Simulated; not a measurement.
# Sn4Ge2Nb10, a composed functional: a self-consistent calculation at fixed positions

Program: an electronic-structure code (development build), plane waves with its own PAW datasets. The cell is a known structure type with other elements put in, at an estimated volume. It was generated, and needn't be a real material.

## Input

Lengths are in Å, energies in eV and positions fractional. Keys for the starting density, mixing and convergence are left out.

```yaml
crystal:
  lattice:
    - [0.0, 0.0, 5.134225]
    - [5.249266, -5.249266, 2.567112]
    - [5.249266, 5.249266, -2.567112]
  atoms:
    - { symbol: Sn, position: [0.668, 0.5, 0.836] }
    - { symbol: Sn, position: [0.168, 0.164, 0.5] }
    - { symbol: Sn, position: [0.332, 0.5, 0.164] }
    - { symbol: Sn, position: [0.832, 0.836, 0.5] }
    - { symbol: Ge, position: [0.25, 0.0, 0.0] }
    - { symbol: Ge, position: [0.75, 0.0, 0.0] }
    - { symbol: Nb, position: [0.75, 0.5, 0.5] }
    - { symbol: Nb, position: [0.25, 0.5, 0.5] }
    - { symbol: Nb, position: [0.2204, 0.852, 0.2928] }
    - { symbol: Nb, position: [0.0724, 0.7072, 0.852] }
    - { symbol: Nb, position: [0.7796, 0.148, 0.7072] }
    - { symbol: Nb, position: [0.9276, 0.2928, 0.148] }
    - { symbol: Nb, position: [0.2796, 0.2928, 0.852] }
    - { symbol: Nb, position: [0.4276, 0.852, 0.7072] }
    - { symbol: Nb, position: [0.7204, 0.7072, 0.148] }
    - { symbol: Nb, position: [0.5724, 0.148, 0.2928] }
kpoints:
  mp_grid: { grid: [4, 3, 3], shift: [0.5, 0.0, 0.0] }
magnetization:
  spin_polarized: false
scf:
  occupations: { method: fermi_dirac }
  lower_state_search: "off"
hamiltonian:
  pseudopotentials: { kind: paw }
  xc: { exchange: r2scan, correlation: pbesol }
basis:
  ecutwfc: 500
```

## Result

- Free energy: -78518.8955 eV per cell, -4907.4310 eV per atom (its zero depends on the PAW datasets)
- Energy extrapolated to zero smearing: -78518.7616 eV per cell
- Valence electrons: 214
- k-points at the start of the run: 12
- Spin: not polarised

Electrons near each atom are the smooth valence density's integral over a sphere (radii in Å: Sn 1.40, Ge 1.40, Nb 1.40). The spheres may overlap, only waves up to 11 Å⁻¹ are summed, and the values aren't ionic charges.

| Atom | Electrons |
|---|---|
| Sn 1 | 12.73 |
| Sn 2 | 12.73 |
| Sn 3 | 12.73 |
| Sn 4 | 12.73 |
| Ge 5 | 13.48 |
| Ge 6 | 13.48 |
| Nb 7 | 11.59 |
| Nb 8 | 11.59 |
| Nb 9 | 11.36 |
| Nb 10 | 11.36 |
| Nb 11 | 11.36 |
| Nb 12 | 11.36 |
| Nb 13 | 11.36 |
| Nb 14 | 11.36 |
| Nb 15 | 11.36 |
| Nb 16 | 11.36 |

Long-wave Fourier components of the smooth valence density, as its integral over the cell times exp(-iG·r), in electrons:

| h k l | d, Å | Re | Im |
|---|---|---|---|
| 0 0 1 | 7.424 | 5.94 | 0.00 |
| 0 1 0 | 7.424 | 5.94 | 0.00 |
| 0 1 -1 | 5.249 | 8.36 | 0.00 |
| 0 1 1 | 5.249 | 8.36 | 0.00 |
| 0 0 2 | 3.712 | 10.2 | 0.00 |
| 0 2 0 | 3.712 | 10.2 | 0.00 |
| 1 1 -2 | 3.465 | -8.00 | 0.00 |
| 1 0 -2 | 3.465 | 8.00 | 0.00 |
| 1 2 -1 | 3.465 | 8.00 | 0.00 |
| 1 0 1 | 3.465 | -8.00 | 0.00 |
| 1 -1 0 | 3.465 | 8.00 | 0.00 |
| 1 1 1 | 3.465 | 8.00 | 0.00 |
| 1 2 0 | 3.465 | -8.00 | 0.00 |
| 1 -1 -1 | 3.465 | -8.00 | 0.00 |

This state isn't known to be the ground state.
